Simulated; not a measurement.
# Pr4Sb4, r2SCAN: a self-consistent calculation at fixed positions

Program: an electronic-structure code (development build), plane waves with its own PAW datasets. The cell is strained, with displaced atoms. It was generated, and needn't be a real material.

## Input

Lengths are in Å, energies in eV and positions fractional. Keys for the starting density, mixing and convergence are left out.

```yaml
crystal:
  lattice:
    - [-0.014139, 0.069343, 6.292335]
    - [6.478098, -0.13255, -0.014139]
    - [3.099429, 6.422453, 3.208441]
  atoms:
    - { symbol: Pr, position: [0.040135, 0.015992, 0.993068] }
    - { symbol: Pr, position: [0.504041, 0.476588, 0.005363] }
    - { symbol: Pr, position: [0.753769, 0.252068, 0.484181] }
    - { symbol: Pr, position: [0.262045, 0.756457, 0.48811] }
    - { symbol: Sb, position: [0.268554, 0.242813, 0.49002] }
    - { symbol: Sb, position: [0.743593, 0.749856, 0.499387] }
    - { symbol: Sb, position: [0.503772, 0.996443, 0.993584] }
    - { symbol: Sb, position: [0.004735, 0.517368, 0.991458] }
kpoints:
  mp_grid: { grid: [3, 3, 3], shift: [0.0, 0.0, 0.5] }
magnetization:
  spin_polarized: false
scf:
  occupations: { method: fermi_dirac }
  lower_state_search: standard
hamiltonian:
  pseudopotentials: { kind: paw }
  xc: r2scan
basis:
  ecutwfc: 500
```

## Result

- Free energy: -53796.3574 eV per cell, -6724.5447 eV per atom (its zero depends on the PAW datasets)
- Energy extrapolated to zero smearing: -53795.6559 eV per cell
- Valence electrons: 112
- k-points at the start of the run: 14
- Spin: not polarised

Electrons near each atom are the smooth valence density's integral over a sphere (radii in Å: Pr 1.40, Sb 1.40). The spheres may overlap, only waves up to 11 Å⁻¹ are summed, and the values aren't ionic charges.

| Atom | Electrons |
|---|---|
| Pr 1 | 10.35 |
| Pr 2 | 10.35 |
| Pr 3 | 10.34 |
| Pr 4 | 10.34 |
| Sb 5 | 13.31 |
| Sb 6 | 13.28 |
| Sb 7 | 13.31 |
| Sb 8 | 13.29 |

Long-wave Fourier components of the smooth valence density, as the integral over the cell of the density times exp(-iG·r), in electrons:

| h k l | d, Å | Re | Im |
|---|---|---|---|
| 0 0 1 | 6.449 | 0.06 | -1.37 |
| 0 1 0 | 5.883 | 0.98 | -0.78 |
| 1 0 1 | 5.703 | 1.83 | -1.36 |
| 0 1 1 | 5.693 | -1.80 | -0.28 |
| 1 0 0 | 5.607 | -2.83 | -2.19 |
| 1 -1 0 | 4.520 | -0.34 | -4.23 |
| 1 1 1 | 4.503 | -0.38 | -1.07 |
| 1 -1 1 | 3.781 | -13.3 | -2.13 |
| 1 1 0 | 3.715 | -13.7 | -0.93 |
| 1 1 2 | 3.670 | -13.6 | -1.68 |
| 0 1 -1 | 3.651 | 0.31 | -0.80 |
| 1 -1 -1 | 3.627 | -13.3 | -1.33 |
| 1 0 2 | 3.586 | -1.20 | -0.40 |
| 0 1 2 | 3.516 | 2.14 | 0.65 |

This state isn't known to be the ground state. Spin polarisation was switched off, and a magnetic state may lie much lower.
